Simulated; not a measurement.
# O3CSm, r2SCAN +U: a self-consistent calculation at fixed positions

Program: an electronic-structure code (development build), plane waves with its own PAW datasets. The cell is a known structure type with other elements put in, at an estimated volume. It was generated, and needn't be a real material.

## Input

Lengths are in Å, energies in eV and positions fractional. Keys for the starting density, mixing and convergence are left out.

```yaml
crystal:
  lattice:
    - [3.743606, 0.0, 0.0]
    - [0.0, 3.743606, 0.0]
    - [0.0, 0.0, 3.743606]
  atoms:
    - { symbol: O, position: [0.5, 0.5, 0.0] }
    - { symbol: O, position: [0.0, 0.5, 0.5] }
    - { symbol: O, position: [0.5, 0.0, 0.5] }
    - { symbol: C, position: [0.5, 0.5, 0.5] }
    - { symbol: Sm, position: [0.0, 0.0, 0.0] }
kpoints:
  mp_grid: { grid: [5, 5, 5], shift: [0.0, 0.0, 0.0] }
magnetization:
  spin_polarized: false
scf:
  occupations: { method: fermi_dirac }
hamiltonian:
  pseudopotentials: { kind: paw }
  xc: r2scan
  hubbard:
    projectors: all-electron-ortho-atomic
    sites: [{ species: C, l: p, u_eff: 5.42 }]
basis:
  ecutwfc: 500
```

## Result

- Free energy: -10203.9329 eV per cell, -2040.7866 eV per atom (its zero depends on the PAW datasets)
- Energy extrapolated to zero smearing: -10203.7969 eV per cell
- Valence electrons: 38
- k-points at the start of the run: 63 (the crystal's symmetry wasn't imposed)
- Spin: not polarised

Electrons near each atom are the smooth valence density's integral over a sphere (radii in Å: O 0.95, C 1.06, Sm 1.40). The spheres may overlap, only waves up to 11 Å⁻¹ are summed, and the values aren't ionic charges.

| Atom | Electrons |
|---|---|
| O 1 | 5.62 |
| O 2 | 5.62 |
| O 3 | 5.62 |
| C 4 | 3.15 |
| Sm 5 | 13.49 |

Eigenvalues of the Hubbard occupation matrices (for one spin):

- C 4 2p: 0.33 0.33 0.33

Long-wave Fourier components of the smooth valence density, as its integral over the cell times exp(-iG·r), in electrons:

| h k l | d, Å | Re | Im |
|---|---|---|---|
| 0 0 1 | 3.744 | 2.90 | 0.00 |
| 0 1 0 | 3.744 | 2.90 | 0.00 |
| 1 0 0 | 3.744 | 2.90 | 0.00 |
| 0 1 1 | 2.647 | 5.07 | 0.00 |
| 0 1 -1 | 2.647 | 5.07 | 0.00 |
| 1 0 1 | 2.647 | 5.07 | 0.00 |
| 1 0 -1 | 2.647 | 5.07 | 0.00 |
| 1 1 0 | 2.647 | 5.07 | 0.00 |
| 1 -1 0 | 2.647 | 5.07 | 0.00 |
| 1 1 1 | 2.161 | 14.6 | 0.00 |
| 1 1 -1 | 2.161 | 14.6 | 0.00 |
| 1 -1 1 | 2.161 | 14.6 | 0.00 |
| 1 -1 -1 | 2.161 | 14.6 | 0.00 |
| 0 0 2 | 1.872 | 13.4 | 0.00 |

This state isn't known to be the ground state.
